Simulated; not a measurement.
# ZnNiCu2, a composed functional: a self-consistent calculation at fixed positions

Program: an electronic-structure code (development build), plane waves with its own PAW datasets. The cell matches entry 2310325 of the Crystallography Open Database, at 0.962 times its volume per atom.

## Input

Lengths are in Å, energies in eV and positions fractional. Keys for the starting density, mixing and convergence are left out.

```yaml
crystal:
  lattice:
    - [3.58818523, 0.0, 0.0]
    - [0.0, 3.58818523, 0.0]
    - [0.0, 0.0, 3.58818523]
  atoms:
    - { symbol: Zn, position: [0.5, 0.5, 0.0] }
    - { symbol: Ni, position: [0.0, 0.0, 0.0], spin: 2.0 }
    - { symbol: Cu, position: [0.0, 0.5, 0.5], spin: 1.0 }
    - { symbol: Cu, position: [0.5, 0.0, 0.5], spin: 1.0 }
kpoints:
  mp_grid: { grid: [5, 5, 5], shift: [0, 0, 0] }
magnetization:
  spin_polarized: true
scf:
  occupations: { method: fermi_dirac, width: 0.0249 }
hamiltonian:
  pseudopotentials: { kind: paw }
  xc: { exchange: pbesol, correlation: pbesol, exx: { coeff: 0.367 } }
basis:
  ecutwfc: 420
```

## Result

- Free energy: -22320.1779 eV per cell, -5580.0445 eV per atom (its zero depends on the PAW datasets)
- Energy extrapolated to zero smearing: -22320.1776 eV per cell
- Valence electrons: 68
- k-points at the start of the run: 18
- Spin: collinear
- Total spin moment of the cell: about 1.0 μB

Electrons near each atom are the smooth valence density's integral over a sphere (radii in Å: Zn 1.40, Ni 1.38, Cu 1.40). The spheres may overlap, only waves up to 11 Å⁻¹ are summed, and the values aren't ionic charges. The spin moments are the program's own, from other spheres that don't overlap.

| Atom | Electrons | Spin moment, μB |
|---|---|---|
| Zn 1 | 11.67 | 0.00 |
| Ni 2 | 17.75 | 1.01 |
| Cu 3 | 18.94 | 0.00 |
| Cu 4 | 18.94 | 0.00 |

Long-wave Fourier components of the smooth valence density, as its integral over the cell times exp(-iG·r), in electrons:

| h k l | d, Å | Re | Im |
|---|---|---|---|
| 0 0 1 | 3.588 | -7.48 | 0.00 |
| 0 1 0 | 3.588 | 5.43 | 0.00 |
| 1 0 0 | 3.588 | 5.43 | 0.00 |
| 0 1 1 | 2.537 | 4.80 | 0.00 |
| 0 1 -1 | 2.537 | 4.80 | 0.00 |
| 1 0 1 | 2.537 | 4.80 | 0.00 |
| 1 0 -1 | 2.537 | 4.80 | 0.00 |
| 1 1 0 | 2.537 | -6.84 | 0.00 |
| 1 -1 0 | 2.537 | -6.84 | 0.00 |
| 1 1 1 | 2.072 | 40.9 | 0.00 |
| 1 1 -1 | 2.072 | 40.9 | 0.00 |
| 1 -1 1 | 2.072 | 40.9 | 0.00 |
| 1 -1 -1 | 2.072 | 40.9 | 0.00 |
| 0 0 2 | 1.794 | 36.4 | 0.00 |

This state isn't known to be the ground state.
